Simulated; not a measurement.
# SnB2O6Mg, a composed functional: a self-consistent calculation at fixed positions

Program: an electronic-structure code (development build), plane waves with its own PAW datasets. The cell is strained, with displaced atoms. It was generated, and needn't be a real material.

## Input

Lengths are in Å, energies in eV and positions fractional. Keys for the starting density, mixing and convergence are left out.

```yaml
crystal:
  lattice:
    - [2.313861, 3.926427, -0.053983]
    - [-2.421399, 3.988514, -0.037012]
    - [-2.403496, 1.294651, 5.035751]
  atoms:
    - { symbol: Sn, position: [0.500114, 0.00286, 0.507897] }
    - { symbol: B, position: [0.271254, 0.445147, 0.819477] }
    - { symbol: B, position: [0.723095, 0.539186, 0.190504] }
    - { symbol: O, position: [0.518542, 0.230101, 0.74673] }
    - { symbol: O, position: [0.223933, 0.794614, 0.733726] }
    - { symbol: O, position: [0.979621, 0.490856, 0.746005] }
    - { symbol: O, position: [0.480999, 0.748895, 0.26788] }
    - { symbol: O, position: [0.76566, 0.20336, 0.259967] }
    - { symbol: O, position: [0.025013, 0.492047, 0.267917] }
    - { symbol: Mg, position: [0.999577, 0.00831, 0.997566] }
kpoints:
  mp_grid: { grid: [5, 5, 4], shift: [0.0, 0.5, 0.5] }
magnetization:
  spin_polarized: false
scf:
  occupations: { method: fermi_dirac }
  lower_state_search: "off"
hamiltonian:
  pseudopotentials: { kind: paw }
  xc:
    exchange: { pbe: { weight: 1.0, kappa: 1.034, mu: 0.1755 } }
    correlation: lda
basis:
  ecutwfc: 420
```

## Result

- Free energy: -11732.2868 eV per cell, -1173.2287 eV per atom (its zero depends on the PAW datasets)
- Energy extrapolated to zero smearing: -11732.2868 eV per cell
- Valence electrons: 66
- k-points at the start of the run: 50
- Spin: not polarised

Electrons near each atom are the smooth valence density's integral over a sphere (radii in Å: Sn 1.40, B 1.15, O 0.95, Mg 1.40). The spheres may overlap, only waves up to 11 Å⁻¹ are summed, and the values aren't ionic charges.

| Atom | Electrons |
|---|---|
| Sn 1 | 12.39 |
| B 2 | 6.00 |
| B 3 | 5.96 |
| O 4 | 6.01 |
| O 5 | 5.92 |
| O 6 | 6.04 |
| O 7 | 5.99 |
| O 8 | 5.95 |
| O 9 | 5.99 |
| Mg 10 | 9.44 |

Long-wave Fourier components of the smooth valence density, as the integral over the cell of the density times exp(-iG·r), in electrons:

| h k l | d, Å | Re | Im |
|---|---|---|---|
| 0 0 1 | 5.041 | -3.29 | 0.65 |
| 0 1 1 | 3.962 | -1.18 | 0.31 |
| 1 0 0 | 3.864 | -0.85 | -0.12 |
| 1 1 0 | 3.848 | -1.54 | -0.21 |
| 0 1 0 | 3.620 | 7.34 | -1.18 |
| 1 0 -1 | 3.573 | 6.44 | 0.19 |
| 1 1 1 | 3.473 | 6.67 | -1.14 |
| 0 1 2 | 2.776 | 22.0 | -1.34 |
| 1 1 -1 | 2.765 | 21.9 | 0.84 |
| 1 0 1 | 2.728 | 22.0 | 0.30 |
| 0 0 2 | 2.521 | -11.8 | 0.72 |
| 0 1 -1 | 2.442 | -1.23 | -1.65 |
| 1 0 -2 | 2.437 | -1.11 | -0.80 |
| 1 1 2 | 2.377 | -0.68 | -0.33 |

This state isn't known to be the ground state.
